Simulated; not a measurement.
# Fe4NPt3Mn, PBE: a self-consistent calculation at fixed positions

Program: an electronic-structure code (development build), plane waves with its own PAW datasets. The cell is a stack of two films. It was generated, and needn't be a real material.

## Input

Lengths are in Å, energies in eV and positions fractional. Keys for the starting density, mixing and convergence are left out.

```yaml
crystal:
  lattice:
    - [3.854338, 0.001987, -0.003851]
    - [0.001987, 3.85743, 0.001691]
    - [-0.00851, 0.003736, 8.503263]
  atoms:
    - { symbol: Fe, position: [0.324738, 0.757236, 0.171478] }
    - { symbol: Fe, position: [0.785158, 0.747092, 0.377572] }
    - { symbol: Fe, position: [0.314667, 0.224861, 0.376117] }
    - { symbol: Fe, position: [0.795383, 0.236635, 0.172351] }
    - { symbol: "N", position: [0.05975, 0.491856, 0.063139] }
    - { symbol: Pt, position: [0.840533, 0.439525, 0.599476] }
    - { symbol: Pt, position: [0.337208, 0.42448, 0.833473] }
    - { symbol: Pt, position: [0.827327, 0.937925, 0.842178] }
    - { symbol: Mn, position: [0.338393, 0.922579, 0.599839] }
kpoints:
  mp_grid: { grid: [5, 5, 2], shift: [0.5, 0.0, 0.0] }
magnetization:
  spin_polarized: false
scf:
  occupations: { method: fermi_dirac }
hamiltonian:
  pseudopotentials: { kind: paw }
  xc: pbe
basis:
  ecutwfc: 420
```

## Result

- Free energy: -59768.7707 eV per cell, -6640.9745 eV per atom (its zero depends on the PAW datasets)
- Energy extrapolated to zero smearing: -59768.4717 eV per cell
- Valence electrons: 138
- k-points at the start of the run: 26
- Spin: not polarised

Electrons near each atom are the smooth valence density's integral over a sphere (radii in Å: Fe 1.40, N 1.02, Pt 1.40, Mn 1.40). The spheres may overlap, only waves up to 11 Å⁻¹ are summed, and the values aren't ionic charges.

| Atom | Electrons |
|---|---|
| Fe 1 | 16.18 |
| Fe 2 | 15.91 |
| Fe 3 | 15.76 |
| Fe 4 | 16.25 |
| N 5 | 4.99 |
| Pt 6 | 17.11 |
| Pt 7 | 16.97 |
| Pt 8 | 16.89 |
| Mn 9 | 14.57 |

Long-wave Fourier components of the smooth valence density, as its integral over the cell times exp(-iG·r), in electrons:

| h k l | d, Å | Re | Im |
|---|---|---|---|
| 0 0 1 | 8.503 | -10.6 | -3.25 |
| 0 0 2 | 4.252 | -15.7 | 1.53 |
| 0 1 0 | 3.857 | -1.60 | -0.34 |
| 1 0 0 | 3.854 | -0.79 | 1.61 |
| 0 1 1 | 3.514 | -1.49 | -3.07 |
| 1 0 -1 | 3.513 | 2.87 | -3.09 |
| 0 1 -1 | 3.512 | -2.43 | 0.79 |
| 1 0 1 | 3.508 | 3.30 | 0.34 |
| 1 0 -2 | 2.858 | 5.45 | 2.76 |
| 0 1 2 | 2.858 | -1.33 | 5.31 |
| 0 1 -2 | 2.856 | -3.67 | -2.98 |
| 1 0 2 | 2.853 | 2.40 | -3.29 |
| 0 0 3 | 2.834 | -20.0 | 4.14 |
| 1 1 0 | 2.728 | -4.84 | -1.51 |

This state isn't known to be the ground state.
